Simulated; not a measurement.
# PtLa2I2, a composed functional: a self-consistent calculation at fixed positions

Program: an electronic-structure code (development build), plane waves with its own PAW datasets. The cell is a known structure type with other elements put in, at an estimated volume. It was generated, and needn't be a real material.

## Input

Lengths are in Å, energies in eV and positions fractional. Keys for the starting density, mixing and convergence are left out.

```yaml
crystal:
  lattice:
    - [2.208294, 3.824875, 0.0]
    - [-2.208294, 3.824875, 0.0]
    - [-2.208294, 1.274955, 10.745882]
  atoms:
    - { symbol: Pt, position: [0.0, 0.0, 0.0] }
    - { symbol: La, position: [0.38516, 0.22968, 0.15558] }
    - { symbol: La, position: [0.61484, 0.77032, 0.84442] }
    - { symbol: I, position: [0.78195, 0.4361, 0.34575] }
    - { symbol: I, position: [0.21805, 0.5639, 0.65425] }
kpoints:
  mp_grid: { grid: [5, 5, 2], shift: [0.0, 0.5, 0.0] }
magnetization:
  spin_polarized: false
scf:
  occupations: { method: fermi_dirac, width: 0.1385 }
  lower_state_search: "off"
hamiltonian:
  pseudopotentials: { kind: paw }
  xc: { exchange: { b88: 0.19, pbe: 0.81 }, correlation: pbesol }
basis:
  ecutwfc: 420
```

## Result

- Free energy: -40138.7981 eV per cell, -8027.7596 eV per atom (its zero depends on the PAW datasets)
- Energy extrapolated to zero smearing: -40138.6770 eV per cell
- Valence electrons: 74
- k-points at the start of the run: 18
- Spin: not polarised

Electrons near each atom are the smooth valence density's integral over a sphere (radii in Å: Pt 1.40, La 1.40, I 1.40). The spheres may overlap, only waves up to 11 Å⁻¹ are summed, and the values aren't ionic charges.

| Atom | Electrons |
|---|---|
| Pt 1 | 17.00 |
| La 2 | 8.17 |
| La 3 | 8.17 |
| I 4 | 15.15 |
| I 5 | 15.15 |

Long-wave Fourier components of the smooth valence density, as its integral over the cell times exp(-iG·r), in electrons:

| h k l | d, Å | Re | Im |
|---|---|---|---|
| 0 0 1 | 10.746 | 10.1 | 0.00 |
| 0 0 2 | 5.373 | -0.44 | 0.00 |
| 0 1 1 | 3.798 | 9.54 | 0.00 |
| 1 0 0 | 3.798 | 9.55 | 0.00 |
| 1 1 0 | 3.798 | 9.55 | 0.00 |
| 0 1 0 | 3.721 | -7.69 | 0.00 |
| 1 0 -1 | 3.721 | -7.69 | 0.00 |
| 1 1 1 | 3.721 | -7.69 | 0.00 |
| 0 0 3 | 3.582 | 25.0 | 0.00 |
| 0 1 2 | 3.455 | 18.5 | 0.00 |
| 1 0 1 | 3.455 | 18.5 | 0.00 |
| 1 1 -1 | 3.455 | 18.5 | 0.00 |
| 0 1 -1 | 3.290 | 38.4 | 0.00 |
| 1 0 -2 | 3.290 | 38.4 | 0.00 |

This state isn't known to be the ground state.
